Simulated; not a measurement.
# F3RbMo, PBE0: a self-consistent calculation at fixed positions

Program: an electronic-structure code (development build), plane waves with its own PAW datasets. The cell is a known structure type with other elements put in, at an estimated volume. It was generated, and needn't be a real material.

## Input

Lengths are in Å, energies in eV and positions fractional. Keys for the starting density, mixing and convergence are left out.

```yaml
crystal:
  lattice:
    - [4.28138415, 0.0, 0.0]
    - [0.0, 4.28138415, 0.0]
    - [0.0, 0.0, 4.28138415]
  atoms:
    - { symbol: F, position: [0.5, 0.0, 0.0], spin: 0.0 }
    - { symbol: F, position: [0.0, 0.5, 0.0], spin: 0.0 }
    - { symbol: F, position: [0.0, 0.0, 0.5], spin: 0.0 }
    - { symbol: Rb, position: [0.5, 0.5, 0.5], spin: 0.0 }
    - { symbol: Mo, position: [0.0, 0.0, 0.0], spin: 2.0 }
kpoints:
  mp_grid: { grid: [4, 4, 4], shift: [0, 0, 0] }
magnetization:
  spin_polarized: true
scf:
  occupations: { method: fermi_dirac }
hamiltonian:
  pseudopotentials: { kind: paw }
  xc: pbe0
basis:
  ecutwfc: 420
```

## Result

- Free energy: -10653.6350 eV per cell, -2130.7270 eV per atom (its zero depends on the PAW datasets)
- Energy extrapolated to zero smearing: -10653.6349 eV per cell
- Valence electrons: 44
- k-points at the start of the run: 10
- Spin: collinear
- Total spin moment of the cell: about 2.0 μB

Electrons near each atom are the smooth valence density's integral over a sphere (radii in Å: F 0.96, Rb 1.40, Mo 1.40). The spheres may overlap, only waves up to 11 Å⁻¹ are summed, and the values aren't ionic charges. The spin moments are the program's own, from other spheres that don't overlap.

| Atom | Electrons | Spin moment, μB |
|---|---|---|
| F 1 | 6.78 | 0.04 |
| F 2 | 6.78 | 0.04 |
| F 3 | 6.78 | 0.04 |
| Rb 4 | 7.47 | 0.00 |
| Mo 5 | 12.63 | 1.17 |

Long-wave Fourier components of the smooth valence density, as its integral over the cell times exp(-iG·r), in electrons:

| h k l | d, Å | Re | Im |
|---|---|---|---|
| 0 0 1 | 4.281 | 10.5 | 0.00 |
| 0 1 0 | 4.281 | 10.5 | 0.00 |
| 1 0 0 | 4.281 | 10.5 | 0.00 |
| 0 1 1 | 3.027 | 6.41 | 0.00 |
| 0 1 -1 | 3.027 | 6.59 | 0.00 |
| 1 0 1 | 3.027 | 6.59 | 0.00 |
| 1 0 -1 | 3.027 | 6.41 | 0.00 |
| 1 1 0 | 3.027 | 6.59 | 0.00 |
| 1 -1 0 | 3.027 | 6.41 | 0.00 |
| 1 1 1 | 2.472 | -11.4 | 0.00 |
| 1 1 -1 | 2.472 | -11.4 | 0.00 |
| 1 -1 1 | 2.472 | -11.4 | 0.00 |
| 1 -1 -1 | 2.472 | -11.6 | 0.00 |
| 0 0 2 | 2.141 | 20.1 | 0.00 |

This state isn't known to be the ground state.
